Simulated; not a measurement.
# S2PtRb2, PBE: a self-consistent calculation at fixed positions

Program: an electronic-structure code (development build), plane waves with its own PAW datasets. The cell is strained, with displaced atoms. It was generated, and needn't be a real material.

## Input

Lengths are in Å, energies in eV and positions fractional. Keys for the starting density, mixing and convergence are left out.

```yaml
crystal:
  lattice:
    - [-0.002012, 8.1e-05, 3.596087]
    - [4.879618, -3.607908, 1.795234]
    - [4.880674, 3.606619, -1.80069]
  atoms:
    - { symbol: S, position: [0.716523, 0.783319, 0.21223] }
    - { symbol: S, position: [0.296816, 0.210656, 0.788555] }
    - { symbol: Pt, position: [0.003677, 0.008162, 0.004161] }
    - { symbol: Rb, position: [0.499134, 0.704268, 0.686778] }
    - { symbol: Rb, position: [0.488008, 0.315855, 0.322989] }
kpoints:
  mp_grid: { grid: [6, 3, 3], shift: [0.5, 0.0, 0.0] }
magnetization:
  spin_polarized: false
scf:
  occupations: { method: fermi_dirac }
  lower_state_search: "off"
hamiltonian:
  pseudopotentials: { kind: paw }
  xc: pbe
basis:
  ecutwfc: 420
```

## Result

- Free energy: -20866.3114 eV per cell, -4173.2623 eV per atom (its zero depends on the PAW datasets)
- Energy extrapolated to zero smearing: -20866.3112 eV per cell
- Valence electrons: 48
- k-points at the start of the run: 27
- Spin: not polarised

Electrons near each atom are the smooth valence density's integral over a sphere (radii in Å: S 1.32, Pt 1.40, Rb 1.40). The spheres may overlap, only waves up to 11 Å⁻¹ are summed, and the values aren't ionic charges.

| Atom | Electrons |
|---|---|
| S 1 | 5.45 |
| S 2 | 5.49 |
| Pt 3 | 17.17 |
| Rb 4 | 7.49 |
| Rb 5 | 7.49 |

Long-wave Fourier components of the smooth valence density, as the integral over the cell of the density times exp(-iG·r), in electrons:

| h k l | d, Å | Re | Im |
|---|---|---|---|
| 0 1 0 | 5.802 | 13.0 | -0.45 |
| 0 0 1 | 5.801 | 12.1 | -0.24 |
| 0 1 1 | 4.880 | 14.5 | -0.14 |
| 0 1 -1 | 3.607 | 16.5 | -0.78 |
| 1 0 -1 | 3.376 | 9.81 | 0.61 |
| 1 1 0 | 3.373 | 8.48 | -0.83 |
| 1 0 0 | 3.219 | 1.11 | -0.57 |
| 1 1 -1 | 3.218 | 1.36 | -0.61 |
| 0 2 1 | 2.966 | 18.9 | -2.46 |
| 0 1 2 | 2.966 | 19.3 | -2.01 |
| 0 2 0 | 2.901 | -0.08 | -0.48 |
| 0 0 2 | 2.901 | 0.84 | -0.20 |
| 1 -1 -1 | 2.688 | 13.6 | 1.24 |
| 1 0 -2 | 2.688 | 13.3 | 0.78 |

This state isn't known to be the ground state.
